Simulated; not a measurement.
# S6Ba2Ag2Dy2, r2SCAN: a self-consistent calculation at fixed positions

Program: an electronic-structure code (development build), plane waves with its own PAW datasets. The cell is a known structure type with other elements put in, at an estimated volume. It was generated, and needn't be a real material.

## Input

Lengths are in Å, energies in eV and positions fractional. Keys for the starting density, mixing and convergence are left out.

```yaml
crystal:
  lattice:
    - [0.0, 3.97822733, 0.0]
    - [8.59273286, -1.98911366, 0.0]
    - [1.93001457, 0.0, -8.20934056]
  atoms:
    - { symbol: S, position: [0.5, 0.0, 0.5] }
    - { symbol: S, position: [0.6764, 0.3528, 0.6986] }
    - { symbol: S, position: [0.3236, 0.6472, 0.3014] }
    - { symbol: S, position: [0.0, 0.0, 0.0] }
    - { symbol: S, position: [0.3263, 0.6526, 0.8683] }
    - { symbol: S, position: [0.6737, 0.3474, 0.1317] }
    - { symbol: Ba, position: [0.136, 0.272, 0.4315] }
    - { symbol: Ba, position: [0.864, 0.728, 0.5685] }
    - { symbol: Ag, position: [0.5138, 0.0276, 0.7911] }
    - { symbol: Ag, position: [0.4862, 0.9724, 0.2089] }
    - { symbol: Dy, position: [0.1638, 0.3276, 0.9195] }
    - { symbol: Dy, position: [0.8362, 0.6724, 0.0805] }
kpoints:
  mp_grid: { grid: [5, 2, 3], shift: [0.5, 0.5, 0.5] }
magnetization:
  spin_polarized: false
scf:
  occupations: { method: fermi_dirac }
hamiltonian:
  pseudopotentials: { kind: paw }
  xc: r2scan
basis:
  ecutwfc: 500
```

## Result

- Free energy: -53820.3469 eV per cell, -4485.0289 eV per atom (its zero depends on the PAW datasets)
- Energy extrapolated to zero smearing: -53820.0853 eV per cell
- Valence electrons: 134
- k-points at the start of the run: 15 (the crystal's symmetry wasn't imposed)
- Spin: not polarised

Electrons near each atom are the smooth valence density's integral over a sphere (radii in Å: S 1.32, Ba 1.40, Ag 1.40, Dy 1.40). The spheres may overlap, only waves up to 11 Å⁻¹ are summed, and the values aren't ionic charges.

| Atom | Electrons |
|---|---|
| S 1 | 5.47 |
| S 2 | 5.43 |
| S 3 | 5.43 |
| S 4 | 5.43 |
| S 5 | 5.46 |
| S 6 | 5.46 |
| Ba 7 | 7.39 |
| Ba 8 | 7.39 |
| Ag 9 | 18.01 |
| Ag 10 | 18.01 |
| Dy 11 | 17.83 |
| Dy 12 | 17.83 |

Long-wave Fourier components of the smooth valence density, as its integral over the cell times exp(-iG·r), in electrons:

| h k l | d, Å | Re | Im |
|---|---|---|---|
| 0 1 0 | 8.365 | 13.7 | 0.00 |
| 0 0 1 | 8.209 | 30.0 | 0.00 |
| 0 1 1 | 6.672 | 10.1 | 0.00 |
| 0 1 -1 | 5.285 | -21.4 | 0.00 |
| 0 2 0 | 4.182 | 4.17 | 0.00 |
| 0 2 1 | 4.128 | -2.13 | 0.00 |
| 0 0 2 | 4.105 | -2.29 | 0.00 |
| 0 1 2 | 4.072 | 0.76 | 0.00 |
| 1 0 0 | 3.870 | -14.5 | 0.00 |
| 1 -1 0 | 3.870 | -14.5 | 0.00 |
| 1 0 1 | 3.575 | 10.9 | 0.00 |
| 1 -1 -1 | 3.575 | 10.9 | 0.00 |
| 1 0 -1 | 3.431 | 0.63 | 0.01 |
| 1 -1 1 | 3.431 | 0.63 | 0.01 |

This state isn't known to be the ground state.
